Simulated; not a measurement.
# PbMnCl6, LDA with spin-orbit coupling: a self-consistent calculation at fixed positions

Program: an electronic-structure code (development build), plane waves with its own PAW datasets. The cell is a known structure type with other elements put in, at an estimated volume. It was generated, and needn't be a real material.

## Input

Lengths are in Å, energies in eV and positions fractional. Keys for the starting density, mixing and convergence are left out.

```yaml
crystal:
  lattice:
    - [3.21838004, 5.5743943, 0.0]
    - [-3.21838004, 5.5743943, 0.0]
    - [0.0, -3.71625856, 5.76549521]
  atoms:
    - { symbol: Pb, position: [0.5, 0.5, 0.5] }
    - { symbol: Mn, position: [0.0, 0.0, 0.0], spin: 4.5, spin_axis: [-0.36908, -0.56638, -0.73688] }
    - { symbol: Cl, position: [0.239, 0.619, 0.76] }
    - { symbol: Cl, position: [0.902, 0.239, 0.76] }
    - { symbol: Cl, position: [0.619, 0.902, 0.76] }
    - { symbol: Cl, position: [0.761, 0.381, 0.24] }
    - { symbol: Cl, position: [0.098, 0.761, 0.24] }
    - { symbol: Cl, position: [0.381, 0.098, 0.24] }
kpoints:
  mp_grid: { grid: [4, 4, 3], shift: [0.5, 0.5, 0.5] }
magnetization:
  noncollinear: true
  spin_orbit: true
scf:
  occupations: { method: fermi_dirac }
hamiltonian:
  pseudopotentials: { kind: paw_fr }
  xc: lda
basis:
  ecutwfc: 420
```

## Result

- Free energy: -21750.4708 eV per cell, -2718.8088 eV per atom (its zero depends on the PAW datasets)
- Energy extrapolated to zero smearing: -21750.4038 eV per cell
- Valence electrons: 71
- k-points at the start of the run: 24
- Spin: spinor wavefunctions
- Total spin moment of the cell: about (-2.5, -2.9, 0.1) μB

Electrons near each atom are the smooth valence density's integral over a sphere (radii in Å: Pb 1.40, Mn 1.40, Cl 1.28). The spheres may overlap, only waves up to 11 Å⁻¹ are summed, and the values aren't ionic charges. The spin moments are the program's own, under a smooth weight round each atom that overlaps its neighbours', so an atom can show some of a neighbour's spin and they needn't add up to the total.

| Atom | Electrons | Spin moment (x, y, z), μB |
|---|---|---|
| Pb 1 | 11.98 | 0.01, 0.01, 0.00 |
| Mn 2 | 14.13 | -2.21, -2.54, 0.09 |
| Cl 3 | 6.14 | -0.02, -0.02, 0.00 |
| Cl 4 | 6.14 | -0.02, -0.02, 0.00 |
| Cl 5 | 6.14 | -0.02, -0.02, 0.00 |
| Cl 6 | 6.14 | -0.02, -0.02, 0.00 |
| Cl 7 | 6.14 | -0.02, -0.02, 0.00 |
| Cl 8 | 6.14 | -0.02, -0.02, 0.00 |

Long-wave Fourier components of the smooth valence density, as its integral over the cell times exp(-iG·r), in electrons:

| h k l | d, Å | Re | Im |
|---|---|---|---|
| 0 0 1 | 5.766 | 4.04 | 0.00 |
| 1 0 0 | 5.306 | 3.67 | 0.00 |
| 0 1 0 | 5.306 | 3.67 | 0.00 |
| 1 1 -1 | 5.306 | 3.67 | 0.00 |
| 1 1 0 | 4.685 | 25.4 | 0.00 |
| 0 1 -1 | 4.685 | 25.4 | 0.00 |
| 1 0 -1 | 4.685 | 25.4 | 0.00 |
| 1 0 1 | 3.417 | 17.1 | 0.00 |
| 0 1 1 | 3.417 | 17.1 | 0.00 |
| 1 1 -2 | 3.417 | 17.1 | 0.00 |
| 1 -1 0 | 3.218 | 7.56 | 0.00 |
| 2 1 -1 | 3.218 | 7.56 | 0.00 |
| 1 2 -1 | 3.218 | 7.56 | 0.00 |
| 1 1 1 | 2.939 | 2.01 | 0.00 |

This state isn't known to be the ground state.
